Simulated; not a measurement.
# Sm2Si4Rh4, PBE: a self-consistent calculation at fixed positions

Program: an electronic-structure code (development build), plane waves with its own PAW datasets. The cell is a known structure type with other elements put in, at an estimated volume. It was generated, and needn't be a real material.

## Input

Lengths are in Å, energies in eV and positions fractional. Keys for the starting density, mixing and convergence are left out.

```yaml
crystal:
  lattice:
    - [2.06737693, 6.20213178, -4.78807735]
    - [4.13475485, 0.0, 0.0]
    - [-2.06737693, 2.06737792, 4.78807735]
  atoms:
    - { symbol: Sm, position: [0.0, 0.0, 0.0] }
    - { symbol: Sm, position: [0.5, 0.0, 0.5] }
    - { symbol: Si, position: [0.3125, 0.375, 0.0625] }
    - { symbol: Si, position: [0.8125, 0.375, 0.5625] }
    - { symbol: Si, position: [0.1875, 0.625, 0.4375] }
    - { symbol: Si, position: [0.6875, 0.625, 0.9375] }
    - { symbol: Rh, position: [0.125, 0.25, 0.625] }
    - { symbol: Rh, position: [0.625, 0.25, 0.125] }
    - { symbol: Rh, position: [0.375, 0.75, 0.875] }
    - { symbol: Rh, position: [0.875, 0.75, 0.375] }
kpoints:
  mp_grid: { grid: [3, 5, 4], shift: [0.0, 0.5, 0.0] }
magnetization:
  spin_polarized: true
scf:
  occupations: { method: fermi_dirac }
hamiltonian:
  pseudopotentials: { kind: paw }
  xc: pbe
basis:
  ecutwfc: 420
```

## Result

- Free energy: -44653.9010 eV per cell, -4465.3901 eV per atom (its zero depends on the PAW datasets)
- Energy extrapolated to zero smearing: -44653.6326 eV per cell
- Valence electrons: 116
- k-points at the start of the run: 31
- Spin: collinear
- Total spin moment of the cell: about 11.5 μB

Electrons near each atom are the smooth valence density's integral over a sphere (radii in Å: Sm 1.40, Si 1.40, Rh 1.40). The spheres may overlap, only waves up to 11 Å⁻¹ are summed, and the values aren't ionic charges. The spin moments are the program's own, from other spheres that don't overlap.

| Atom | Electrons | Spin moment, μB |
|---|---|---|
| Sm 1 | 13.80 | 5.49 |
| Sm 2 | 13.80 | 5.49 |
| Si 3 | 3.93 | 0.00 |
| Si 4 | 3.93 | 0.00 |
| Si 5 | 3.93 | 0.00 |
| Si 6 | 3.93 | 0.00 |
| Rh 7 | 16.59 | 0.01 |
| Rh 8 | 16.59 | 0.01 |
| Rh 9 | 16.59 | 0.01 |
| Rh 10 | 16.59 | 0.01 |

Long-wave Fourier components of the smooth valence density, as its integral over the cell times exp(-iG·r), in electrons:

| h k l | d, Å | Re | Im |
|---|---|---|---|
| 1 0 -1 | 4.788 | -31.7 | 0.00 |
| 1 0 1 | 3.796 | 16.1 | 0.00 |
| 1 1 -1 | 3.796 | 16.1 | 0.00 |
| 0 1 0 | 3.796 | 16.1 | 0.00 |
| 2 0 0 | 3.796 | 16.1 | 0.00 |
| 1 -1 1 | 2.924 | -21.0 | 0.00 |
| 2 1 0 | 2.924 | -21.0 | 0.00 |
| 0 0 2 | 2.527 | 16.1 | 0.00 |
| 2 1 -2 | 2.527 | 16.1 | 0.00 |
| 1 -1 -1 | 2.527 | 16.1 | 0.00 |
| 3 0 -1 | 2.527 | 16.1 | 0.00 |
| 0 1 -2 | 2.495 | 49.9 | 0.00 |
| 1 1 1 | 2.495 | 49.9 | 0.00 |
| 2 -1 0 | 2.495 | 49.9 | 0.00 |

This state isn't known to be the ground state. An open f shell has many self-consistent states, and a run often ends in a higher one.
